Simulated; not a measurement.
# Li2Y2F8, r2SCAN: a self-consistent calculation at fixed positions

Program: an electronic-structure code (development build), plane waves with its own PAW datasets. The cell is strained, with displaced atoms. It was generated, and needn't be a real material.

## Input

Lengths are in Å, energies in eV and positions fractional. Keys for the starting density, mixing and convergence are left out.

```yaml
crystal:
  lattice:
    - [0.123164, 5.094319, -0.057158]
    - [5.155706, 0.123164, 0.060689]
    - [2.575153, 2.669284, -5.181319]
  atoms:
    - { symbol: Li, position: [0.394025, 0.131021, 0.761668] }
    - { symbol: Li, position: [0.616888, 0.864405, 0.226181] }
    - { symbol: "Y", position: [0.915763, 0.649753, 0.698338] }
    - { symbol: "Y", position: [0.121914, 0.416557, 0.250098] }
    - { symbol: F, position: [0.143766, 0.763179, 0.920298] }
    - { symbol: F, position: [0.265466, 0.960245, 0.435304] }
    - { symbol: F, position: [0.484342, 0.311909, 0.923906] }
    - { symbol: F, position: [0.803534, 0.635655, 0.429245] }
    - { symbol: F, position: [0.860751, 0.222206, 0.093053] }
    - { symbol: F, position: [0.765726, 0.046134, 0.560333] }
    - { symbol: F, position: [0.52977, 0.663978, 0.11698] }
    - { symbol: F, position: [0.179135, 0.42004, 0.578579] }
kpoints:
  mp_grid: { grid: [4, 4, 4], shift: [0.0, 0.5, 0.0] }
magnetization:
  spin_polarized: false
scf:
  occupations: { method: cold, width: 0.0446 }
  lower_state_search: "off"
hamiltonian:
  pseudopotentials: { kind: paw }
  xc: r2scan
basis:
  ecutwfc: 500
```

## Result

- Free energy: -14630.6221 eV per cell, -1219.2185 eV per atom (its zero depends on the PAW datasets)
- Energy extrapolated to zero smearing: -14630.6221 eV per cell
- Valence electrons: 84
- k-points at the start of the run: 32
- Spin: not polarised

Electrons near each atom are the smooth valence density's integral over a sphere (radii in Å: Li 1.40, Y 1.40, F 0.96). The spheres may overlap, only waves up to 11 Å⁻¹ are summed, and the values aren't ionic charges.

| Atom | Electrons |
|---|---|
| Li 1 | 3.52 |
| Li 2 | 4.65 |
| Y 3 | 9.55 |
| Y 4 | 9.07 |
| F 5 | 6.79 |
| F 6 | 6.83 |
| F 7 | 6.78 |
| F 8 | 6.84 |
| F 9 | 6.75 |
| F 10 | 6.82 |
| F 11 | 6.82 |
| F 12 | 6.89 |

Long-wave Fourier components of the smooth valence density, as the integral over the cell of the density times exp(-iG·r), in electrons:

| h k l | d, Å | Re | Im |
|---|---|---|---|
| 0 0 1 | 5.181 | -3.80 | -2.15 |
| 0 1 0 | 4.658 | -9.45 | 3.45 |
| 1 0 1 | 4.611 | -9.44 | 0.96 |
| 0 1 1 | 4.566 | -5.65 | -2.11 |
| 1 0 0 | 4.525 | 8.57 | -0.46 |
| 1 1 1 | 3.711 | 1.46 | -0.16 |
| 1 -1 0 | 3.535 | -3.85 | 0.51 |
| 1 1 0 | 3.018 | -7.37 | 4.70 |
| 1 1 2 | 3.016 | 12.8 | 1.47 |
| 1 -1 1 | 2.967 | 12.7 | -1.17 |
| 0 1 -1 | 2.902 | -4.06 | -4.48 |
| 1 0 2 | 2.890 | 8.21 | -2.04 |
| 1 -1 -1 | 2.875 | -15.0 | 1.09 |
| 0 1 2 | 2.836 | 0.93 | 2.20 |

This state isn't known to be the ground state.
